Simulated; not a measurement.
# Au6In2, PBE with spin-orbit coupling: a self-consistent calculation at fixed positions

Program: an electronic-structure code (development build), plane waves with its own PAW datasets. The cell matches entry 1510500 of the Crystallography Open Database, at 0.976 times its volume per atom.

## Input

Lengths are in Å, energies in eV and positions fractional. Keys for the starting density, mixing and convergence are left out.

```yaml
crystal:
  lattice:
    - [5.81728, 0.0, 0.0]
    - [0.0, 4.708187, 0.0]
    - [0.0, 0.0, 5.126825]
  atoms:
    - { symbol: Au, position: [0.0, 0.5, 0.67] }
    - { symbol: Au, position: [0.5, 0.0, 0.33] }
    - { symbol: In, position: [0.0, 0.0, 0.33] }
    - { symbol: In, position: [0.5, 0.5, 0.67] }
    - { symbol: Au, position: [0.25, 0.0, 0.833] }
    - { symbol: Au, position: [0.75, 0.0, 0.833] }
    - { symbol: Au, position: [0.75, 0.5, 0.167] }
    - { symbol: Au, position: [0.25, 0.5, 0.167] }
kpoints:
  mp_grid: { grid: [3, 4, 4], shift: [0.0, 0.5, 0.0] }
magnetization:
  noncollinear: true
  spin_orbit: true
scf:
  occupations: { method: gaussian, width: 0.1349 }
hamiltonian:
  pseudopotentials: { kind: paw_fr }
  xc: pbe
basis:
  ecutwfc: 420
```

## Result

- Free energy: -90321.1225 eV per cell, -11290.1403 eV per atom (its zero depends on the PAW datasets)
- Energy extrapolated to zero smearing: -90321.1096 eV per cell
- Valence electrons: 140
- k-points at the start of the run: 12
- Spin: spinor wavefunctions, with every site's spin moment under 0.01 μB

Electrons near each atom are the smooth valence density's integral over a sphere (radii in Å: Au 1.40, In 1.40). The spheres may overlap, only waves up to 11 Å⁻¹ are summed, and the values aren't ionic charges.

| Atom | Electrons |
|---|---|
| Au 1 | 17.89 |
| Au 2 | 17.89 |
| In 3 | 11.53 |
| In 4 | 11.53 |
| Au 5 | 17.90 |
| Au 6 | 17.90 |
| Au 7 | 17.90 |
| Au 8 | 17.90 |

Long-wave Fourier components of the smooth valence density, as its integral over the cell times exp(-iG·r), in electrons:

| h k l | d, Å | Re | Im |
|---|---|---|---|
| 0 0 1 | 5.127 | 6.30 | 0.00 |
| 1 0 1 | 3.846 | 0.00 | 8.64 |
| 1 0 -1 | 3.846 | 0.00 | -8.64 |
| 1 1 0 | 3.660 | -9.63 | 0.00 |
| 1 -1 0 | 3.660 | -9.63 | 0.00 |
| 0 1 1 | 3.468 | 0.00 | 7.70 |
| 0 1 -1 | 3.468 | 0.00 | -7.70 |
| 1 1 1 | 2.979 | 4.01 | 0.00 |
| 1 1 -1 | 2.979 | 4.01 | 0.00 |
| 1 -1 1 | 2.979 | 4.01 | 0.00 |
| 1 -1 -1 | 2.979 | 4.01 | 0.00 |
| 2 0 0 | 2.909 | -8.11 | 0.00 |
| 0 0 2 | 2.563 | -37.6 | 0.00 |
| 2 0 1 | 2.530 | -35.1 | 0.00 |

This state isn't known to be the ground state.
